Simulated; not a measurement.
# IrCs2F6, PBE: a self-consistent calculation at fixed positions

Program: an electronic-structure code (development build), plane waves with its own PAW datasets. The cell is strained, with displaced atoms. It was generated, and needn't be a real material.

## Input

Lengths are in Å, energies in eV and positions fractional. Keys for the starting density, mixing and convergence are left out.

```yaml
crystal:
  lattice:
    - [6.209594, 0.042309, -0.039308]
    - [-3.068157, 5.309387, 0.05635]
    - [-0.031539, 0.033998, 4.913427]
  atoms:
    - { symbol: Ir, position: [0.999365, 0.99048, 0.478716] }
    - { symbol: Cs, position: [0.671797, 0.324489, 0.1496] }
    - { symbol: Cs, position: [0.302203, 0.640672, 0.794107] }
    - { symbol: F, position: [0.195016, 0.329472, 0.246864] }
    - { symbol: F, position: [0.726897, 0.856944, 0.291316] }
    - { symbol: F, position: [0.154708, 0.841394, 0.282386] }
    - { symbol: F, position: [0.297827, 0.13818, 0.737683] }
    - { symbol: F, position: [0.85916, 0.681296, 0.73874] }
    - { symbol: F, position: [0.866135, 0.186398, 0.709767] }
kpoints:
  mp_grid: { grid: [4, 4, 4], shift: [0.5, 0.5, 0.0] }
magnetization:
  spin_polarized: false
scf:
  occupations: { method: gaussian, width: 0.1064 }
  lower_state_search: "off"
hamiltonian:
  pseudopotentials: { kind: paw }
  xc: pbe
basis:
  ecutwfc: 420
```

## Result

- Free energy: -28128.5822 eV per cell, -3125.3980 eV per atom (its zero depends on the PAW datasets)
- Energy extrapolated to zero smearing: -28128.5404 eV per cell
- Valence electrons: 77
- k-points at the start of the run: 32
- Spin: not polarised

Electrons near each atom are the smooth valence density's integral over a sphere (radii in Å: Ir 1.40, Cs 1.40, F 0.96). The spheres may overlap, only waves up to 11 Å⁻¹ are summed, and the values aren't ionic charges.

| Atom | Electrons |
|---|---|
| Ir 1 | 16.50 |
| Cs 2 | 6.71 |
| Cs 3 | 6.72 |
| F 4 | 6.65 |
| F 5 | 6.85 |
| F 6 | 6.72 |
| F 7 | 6.68 |
| F 8 | 6.66 |
| F 9 | 6.66 |

Long-wave Fourier components of the smooth valence density, as its integral over the cell times exp(-iG·r), in electrons:

| h k l | d, Å | Re | Im |
|---|---|---|---|
| 1 0 0 | 5.398 | 20.6 | -1.82 |
| 1 -1 0 | 5.333 | 16.9 | -2.46 |
| 0 1 0 | 5.330 | 15.6 | -0.24 |
| 0 0 1 | 4.913 | -13.6 | -0.63 |
| 1 -1 -1 | 3.646 | -15.6 | 3.06 |
| 1 0 -1 | 3.641 | -13.0 | -0.74 |
| 0 1 1 | 3.638 | -12.8 | -5.68 |
| 1 0 1 | 3.626 | -15.5 | -0.44 |
| 0 1 -1 | 3.587 | -17.7 | -0.17 |
| 1 -1 1 | 3.581 | -11.0 | -4.82 |
| 2 -1 0 | 3.104 | 6.19 | -1.37 |
| 1 1 0 | 3.102 | 6.21 | 3.02 |
| 1 -2 0 | 3.066 | 5.07 | -3.27 |
| 2 0 0 | 2.699 | -11.0 | 3.10 |

This state isn't known to be the ground state.
